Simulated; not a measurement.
# Ag4S4Ho2, r2SCAN: a self-consistent calculation at fixed positions

Program: an electronic-structure code (development build), plane waves with its own PAW datasets. The cell is a known structure type with other elements put in, at an estimated volume. It was generated, and needn't be a real material.

## Input

Lengths are in Å, energies in eV and positions fractional. Keys for the starting density, mixing and convergence are left out.

```yaml
crystal:
  lattice:
    - [2.15785436, 3.7375157, 0.0]
    - [6.47356106, -3.7375157, 0.0]
    - [0.0, 0.0, 7.2032052]
  atoms:
    - { symbol: Ag, position: [0.0, 0.3333, 0.26589] }
    - { symbol: Ag, position: [0.5, 0.8333, 0.26589] }
    - { symbol: Ag, position: [0.0, 0.6667, 0.73411] }
    - { symbol: Ag, position: [0.5, 0.1667, 0.73411] }
    - { symbol: S, position: [0.0, 0.3333, 0.63633] }
    - { symbol: S, position: [0.5, 0.8333, 0.63633] }
    - { symbol: S, position: [0.0, 0.6667, 0.36367] }
    - { symbol: S, position: [0.5, 0.1667, 0.36367] }
    - { symbol: Ho, position: [0.0, 0.0, 0.0], spin: 4.0 }
    - { symbol: Ho, position: [0.5, 0.5, 0.0], spin: 4.0 }
kpoints:
  mp_grid: { grid: [4, 3, 3], shift: [0.0, 0.5, 0.5] }
magnetization:
  spin_polarized: true
scf:
  occupations: { method: fermi_dirac, width: 0.031 }
hamiltonian:
  pseudopotentials: { kind: paw }
  xc: r2scan
basis:
  ecutwfc: 500
```

## Result

- Free energy: -56706.1144 eV per cell, -5670.6114 eV per atom (its zero depends on the PAW datasets)
- Energy extrapolated to zero smearing: -56706.0945 eV per cell
- Valence electrons: 142
- k-points at the start of the run: 19 (the crystal's symmetry wasn't imposed)
- Spin: collinear
- Total spin moment of the cell: about 7.0 μB

Electrons near each atom are the smooth valence density's integral over a sphere (radii in Å: Ag 1.40, S 1.32, Ho 1.40). The spheres may overlap, only waves up to 11 Å⁻¹ are summed, and the values aren't ionic charges. The spin moments are the program's own, from other spheres that don't overlap.

| Atom | Electrons | Spin moment, μB |
|---|---|---|
| Ag 1 | 18.11 | -0.01 |
| Ag 2 | 18.11 | -0.01 |
| Ag 3 | 18.11 | -0.01 |
| Ag 4 | 18.11 | -0.01 |
| S 5 | 5.22 | -0.01 |
| S 6 | 5.22 | -0.01 |
| S 7 | 5.22 | -0.01 |
| S 8 | 5.22 | -0.01 |
| Ho 9 | 18.71 | 3.48 |
| Ho 10 | 18.71 | 3.48 |

Long-wave Fourier components of the smooth valence density, as its integral over the cell times exp(-iG·r), in electrons:

| h k l | d, Å | Re | Im |
|---|---|---|---|
| 0 0 1 | 7.203 | 17.1 | 0.00 |
| 1 -1 0 | 3.737 | -5.34 | 0.00 |
| 1 1 0 | 3.737 | -5.34 | 0.00 |
| 0 2 0 | 3.737 | -5.38 | 0.00 |
| 0 0 2 | 3.602 | -27.6 | 0.00 |
| 1 -1 1 | 3.317 | 73.7 | 0.00 |
| 1 -1 -1 | 3.317 | -3.27 | 0.00 |
| 1 1 1 | 3.317 | -3.27 | 0.00 |
| 1 1 -1 | 3.317 | 73.7 | 0.00 |
| 0 2 1 | 3.317 | 73.7 | 0.00 |
| 0 2 -1 | 3.317 | -3.24 | 0.00 |
| 1 -1 2 | 2.593 | 46.1 | 0.00 |
| 1 -1 -2 | 2.593 | 47.9 | 0.00 |
| 1 1 2 | 2.593 | 47.9 | 0.00 |

This state isn't known to be the ground state. An open f shell has many self-consistent states, and a run often ends in a higher one.
